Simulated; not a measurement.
# Ni5O2B3, PBE: a self-consistent calculation at fixed positions

Program: an electronic-structure code (development build), plane waves with its own PAW datasets. The cell is a crystal's, with a point defect. It was generated, and needn't be a real material.

## Input

Lengths are in Å, energies in eV and positions fractional. Keys for the starting density, mixing and convergence are left out.

```yaml
crystal:
  lattice:
    - [-0.026308, 4.470027, -0.037043]
    - [4.339092, -2.260261, 0.03504]
    - [0.804205, 2.270066, -4.885751]
  atoms:
    - { symbol: Ni, position: [0.518503, 0.480289, 0.507561] }
    - { symbol: O, position: [0.084102, 0.815815, 0.65585] }
    - { symbol: O, position: [0.952157, 0.226022, 0.3515] }
    - { symbol: Ni, position: [0.45646, 0.288856, 0.866197] }
    - { symbol: Ni, position: [0.046932, 0.713338, 0.146707] }
    - { symbol: Ni, position: [0.546355, 0.723013, 0.141856] }
    - { symbol: Ni, position: [0.971051, 0.307884, 0.897656] }
    - { symbol: B, position: [0.447423, 0.054626, 0.132816] }
    - { symbol: B, position: [0.548227, 0.965336, 0.846374] }
    - { symbol: B, position: [0.618386, 0.381021, 0.168125] }
kpoints:
  mp_grid: { grid: [5, 4, 4], shift: [0.0, 0.0, 0.5] }
magnetization:
  spin_polarized: false
scf:
  occupations: { method: fermi_dirac }
  lower_state_search: "off"
hamiltonian:
  pseudopotentials: { kind: paw }
  xc: pbe
basis:
  ecutwfc: 420
```

## Result

- Free energy: -30785.4528 eV per cell, -3078.5453 eV per atom (its zero depends on the PAW datasets)
- Energy extrapolated to zero smearing: -30785.3218 eV per cell
- Valence electrons: 111
- k-points at the start of the run: 40
- Spin: not polarised

Electrons near each atom are the smooth valence density's integral over a sphere (radii in Å: Ni 1.38, O 0.95, B 1.15). The spheres may overlap, only waves up to 11 Å⁻¹ are summed, and the values aren't ionic charges.

| Atom | Electrons |
|---|---|
| Ni 1 | 18.24 |
| O 2 | 5.29 |
| O 3 | 5.32 |
| Ni 4 | 18.76 |
| Ni 5 | 18.96 |
| Ni 6 | 18.49 |
| Ni 7 | 18.66 |
| B 8 | 4.44 |
| B 9 | 3.43 |
| B 10 | 4.37 |

Long-wave Fourier components of the smooth valence density, as its integral over the cell times exp(-iG·r), in electrons:

| h k l | d, Å | Re | Im |
|---|---|---|---|
| 0 0 1 | 4.870 | 24.9 | -4.65 |
| 0 1 0 | 4.269 | -25.4 | -3.13 |
| 1 0 1 | 3.768 | 13.2 | -3.05 |
| 1 -1 0 | 3.768 | 9.01 | -5.58 |
| 1 -1 1 | 3.610 | -9.78 | 6.35 |
| 1 0 0 | 3.542 | -9.97 | 0.49 |
| 0 1 1 | 3.504 | 36.2 | -0.89 |
| 0 1 -1 | 2.980 | -26.3 | -1.36 |
| 1 0 2 | 2.622 | -11.7 | 5.11 |
| 1 -1 -1 | 2.595 | -20.6 | 2.02 |
| 1 -1 2 | 2.445 | 2.20 | 1.82 |
| 0 0 2 | 2.435 | 5.31 | -1.84 |
| 1 -2 0 | 2.419 | -16.7 | 3.64 |
| 1 0 -1 | 2.402 | 4.39 | 0.70 |

This state isn't known to be the ground state.
